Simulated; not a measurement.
# Sn4As4Na4, PBEsol: a self-consistent calculation at fixed positions

Program: an electronic-structure code (development build), plane waves with its own PAW datasets. The cell is a slab in vacuum. It was generated, and needn't be a real material.

## Input

Lengths are in Å, energies in eV and positions fractional. Keys for the starting density, mixing and convergence are left out.

```yaml
crystal:
  lattice:
    - [4.034322, 0.0, 0.0]
    - [0.014109, 11.864019, 0.0]
    - [0.0, 0.0, 22.77549742]
  atoms:
    - { symbol: Sn, position: [0.027859, 0.362037, 0.3784486] }
    - { symbol: Sn, position: [0.601528, 0.355682, 0.52076865] }
    - { symbol: Sn, position: [0.113203, 0.836106, 0.37333568] }
    - { symbol: Sn, position: [0.571346, 0.843159, 0.53073261] }
    - { symbol: As, position: [0.528957, 0.465128, 0.43398269] }
    - { symbol: As, position: [0.987825, 0.479509, 0.57213758] }
    - { symbol: As, position: [0.090841, 0.965906, 0.47511469] }
    - { symbol: As, position: [0.574993, 0.977171, 0.62549556] }
    - { symbol: Na, position: [0.058445, 0.64244, 0.47837851] }
    - { symbol: Na, position: [0.586677, 0.651794, 0.62666432] }
    - { symbol: Na, position: [0.572073, 0.13499, 0.42277167] }
    - { symbol: Na, position: [0.02444, 0.154067, 0.57718815] }
kpoints:
  mp_grid: { grid: [5, 2, 1], shift: [0.0, 0.0, 0.0] }
magnetization:
  spin_polarized: false
scf:
  occupations: { method: fermi_dirac }
hamiltonian:
  pseudopotentials: { kind: paw }
  xc: pbesol
basis:
  ecutwfc: 420
```

## Result

- Free energy: -48952.0781 eV per cell, -4079.3398 eV per atom (its zero depends on the PAW datasets)
- Energy extrapolated to zero smearing: -48951.9181 eV per cell
- Valence electrons: 152
- k-points at the start of the run: 6
- Spin: not polarised

Electrons near each atom are the smooth valence density's integral over a sphere (radii in Å: Sn 1.40, As 1.40, Na 1.40). The spheres may overlap, only waves up to 11 Å⁻¹ are summed, and the values aren't ionic charges.

| Atom | Electrons |
|---|---|
| Sn 1 | 12.17 |
| Sn 2 | 12.41 |
| Sn 3 | 12.02 |
| Sn 4 | 12.21 |
| As 5 | 14.19 |
| As 6 | 14.01 |
| As 7 | 13.94 |
| As 8 | 13.73 |
| Na 9 | 8.27 |
| Na 10 | 8.17 |
| Na 11 | 8.18 |
| Na 12 | 8.20 |

Long-wave Fourier components of the smooth valence density, as the integral over the cell of the density times exp(-iG·r), in electrons:

| h k l | d, Å | Re | Im |
|---|---|---|---|
| 0 0 1 | 22.776 | -130 | -1.07 |
| 0 1 0 | 11.864 | -2.37 | 2.17 |
| 0 0 2 | 11.388 | 76.2 | 1.01 |
| 0 1 1 | 10.522 | -1.22 | 4.99 |
| 0 1 -1 | 10.522 | 8.37 | -6.34 |
| 0 1 2 | 8.216 | 0.94 | -9.20 |
| 0 1 -2 | 8.216 | -12.3 | 5.05 |
| 0 0 3 | 7.592 | -18.3 | 0.06 |
| 0 1 3 | 6.395 | 1.33 | 5.54 |
| 0 1 -3 | 6.395 | 9.97 | -0.79 |
| 0 2 0 | 5.932 | 27.0 | 32.3 |
| 0 2 1 | 5.740 | -9.36 | -17.6 |
| 0 2 -1 | 5.740 | -38.8 | -36.9 |
| 0 0 4 | 5.694 | -18.5 | -0.93 |

This state isn't known to be the ground state.
